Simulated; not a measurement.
# Cl4Cu2Cd, r2SCANh: a self-consistent calculation at fixed positions

Program: an electronic-structure code (development build), plane waves with its own PAW datasets. The cell is a known structure type with other elements put in, at an estimated volume. It was generated, and needn't be a real material.

## Input

Lengths are in Å, energies in eV and positions fractional. Keys for the starting density, mixing and convergence are left out.

```yaml
crystal:
  lattice:
    - [0.0, 5.39682585, 0.0]
    - [5.39682585, 0.0, 0.0]
    - [2.69841292, 2.69841292, -5.4229587]
  atoms:
    - { symbol: Cl, position: [0.4, 0.4, 0.74] }
    - { symbol: Cl, position: [0.6, 0.14, 0.26] }
    - { symbol: Cl, position: [0.86, 0.86, 0.74] }
    - { symbol: Cl, position: [0.14, 0.6, 0.26] }
    - { symbol: Cu, position: [0.75, 0.25, 0.5] }
    - { symbol: Cu, position: [0.25, 0.75, 0.5] }
    - { symbol: Cd, position: [0.0, 0.0, 0.0] }
kpoints:
  mp_grid: { grid: [2, 2, 2], shift: [0, 0, 0] }
magnetization:
  spin_polarized: false
scf:
  occupations: { method: cold, width: 0.0766 }
hamiltonian:
  pseudopotentials: { kind: paw }
  xc: r2scanh
basis:
  ecutwfc: 500
```

## Result

The hybrid ran on the mesh above. Its free energy and density were then corrected to a 4×4×4 mesh, by adding the change that an r2SCAN run showed between the two meshes.

- Free energy: -25868.9333 eV per cell, -3695.5619 eV per atom (its zero depends on the PAW datasets)
- Valence electrons: 86
- k-points at the start of the run: 4
- Spin: not polarised

Electrons near each atom are the smooth valence density's integral over a sphere (radii in Å: Cl 1.28, Cu 1.40, Cd 1.40). The spheres may overlap, only waves up to 11 Å⁻¹ are summed, and the values aren't ionic charges.

| Atom | Electrons |
|---|---|
| Cl 1 | 6.30 |
| Cl 2 | 6.30 |
| Cl 3 | 6.30 |
| Cl 4 | 6.30 |
| Cu 5 | 18.62 |
| Cu 6 | 18.62 |
| Cd 7 | 18.65 |

Long-wave Fourier components of the smooth valence density, as its integral over the cell times exp(-iG·r), in electrons:

| h k l | d, Å | Re | Im |
|---|---|---|---|
| 0 0 1 | 5.423 | -18.8 | 0.00 |
| 0 1 0 | 4.832 | 14.8 | 0.00 |
| 0 1 1 | 4.832 | 14.8 | 0.00 |
| 1 0 0 | 4.832 | 14.8 | 0.00 |
| 1 0 1 | 4.832 | 14.8 | 0.00 |
| 1 -1 0 | 3.816 | -16.3 | 0.00 |
| 1 1 1 | 3.816 | -16.3 | 0.00 |
| 1 1 0 | 3.121 | 43.5 | 14.6 |
| 1 1 2 | 3.121 | 43.5 | -14.6 |
| 1 -1 1 | 3.121 | 43.5 | 14.6 |
| 1 -1 -1 | 3.121 | 43.5 | -14.6 |
| 0 1 2 | 3.004 | 14.7 | 0.00 |
| 0 1 -1 | 3.004 | 14.7 | 0.00 |
| 1 0 2 | 3.004 | 14.7 | 0.00 |

This state isn't known to be the ground state.
